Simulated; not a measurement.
# Cs2Ni2Cl6, r2SCAN with spin-orbit coupling: a self-consistent calculation at fixed positions

Program: an electronic-structure code (development build), plane waves with its own PAW datasets. The cell is strained, with displaced atoms. It was generated, and needn't be a real material.

## Input

Lengths are in Å, energies in eV and positions fractional. Keys for the starting density, mixing and convergence are left out.

```yaml
crystal:
  lattice:
    - [7.129872, 0.095656, 0.185599]
    - [-3.482095, 6.090806, -0.009872]
    - [0.153842, 0.079372, 5.505634]
  atoms:
    - { symbol: Cs, position: [0.3359, 0.6633, 0.750825] }
    - { symbol: Cs, position: [0.66496, 0.327661, 0.249913] }
    - { symbol: Ni, position: [0.992153, 0.989521, 0.001695] }
    - { symbol: Ni, position: [0.001777, 0.990499, 0.500014] }
    - { symbol: Cl, position: [0.163591, 0.313182, 0.248437] }
    - { symbol: Cl, position: [0.847361, 0.157565, 0.752051] }
    - { symbol: Cl, position: [0.683234, 0.845307, 0.244547] }
    - { symbol: Cl, position: [0.844078, 0.68347, 0.764408] }
    - { symbol: Cl, position: [0.144504, 0.845405, 0.248117] }
    - { symbol: Cl, position: [0.304776, 0.160261, 0.757797] }
kpoints:
  mp_grid: { grid: [3, 3, 4], shift: [0.5, 0.0, 0.5] }
magnetization:
  noncollinear: true
  spin_orbit: true
scf:
  occupations: { method: fermi_dirac }
hamiltonian:
  pseudopotentials: { kind: paw_fr }
  xc: r2scan
basis:
  ecutwfc: 500
```

## Result

- Free energy: -29545.9373 eV per cell, -2954.5937 eV per atom (its zero depends on the PAW datasets)
- Energy extrapolated to zero smearing: -29545.7761 eV per cell
- Valence electrons: 96
- k-points at the start of the run: 18
- Spin: spinor wavefunctions, with every site's spin moment under 0.01 μB

Electrons near each atom are the smooth valence density's integral over a sphere (radii in Å: Cs 1.40, Ni 1.38, Cl 1.28). The spheres may overlap, only waves up to 11 Å⁻¹ are summed, and the values aren't ionic charges.

| Atom | Electrons |
|---|---|
| Cs 1 | 6.70 |
| Cs 2 | 6.70 |
| Ni 3 | 17.70 |
| Ni 4 | 17.61 |
| Cl 5 | 6.26 |
| Cl 6 | 6.27 |
| Cl 7 | 6.28 |
| Cl 8 | 6.29 |
| Cl 9 | 6.33 |
| Cl 10 | 6.28 |

Long-wave Fourier components of the smooth valence density, as its integral over the cell times exp(-iG·r), in electrons:

| h k l | d, Å | Re | Im |
|---|---|---|---|
| 1 0 0 | 6.229 | 35.4 | 0.51 |
| 0 1 0 | 6.135 | 35.0 | 1.63 |
| 1 -1 0 | 6.091 | 36.0 | -1.21 |
| 0 0 1 | 5.498 | 1.22 | -0.20 |
| 1 0 1 | 4.251 | 1.59 | 1.33 |
| 0 1 1 | 4.150 | -1.05 | -0.28 |
| 1 -1 1 | 4.149 | -1.05 | 0.38 |
| 0 1 -1 | 4.041 | 1.08 | 1.07 |
| 1 -1 -1 | 4.017 | 1.88 | 0.57 |
| 1 0 -1 | 4.004 | -1.09 | 1.01 |
| 1 1 0 | 3.587 | 28.4 | 2.68 |
| 2 -1 0 | 3.560 | 28.8 | -2.78 |
| 1 -2 0 | 3.508 | 28.3 | -2.93 |
| 2 0 0 | 3.114 | 13.7 | 0.68 |

A later search on this cell and these settings reached a state 228 meV per atom lower, so the state above isn't the ground state.
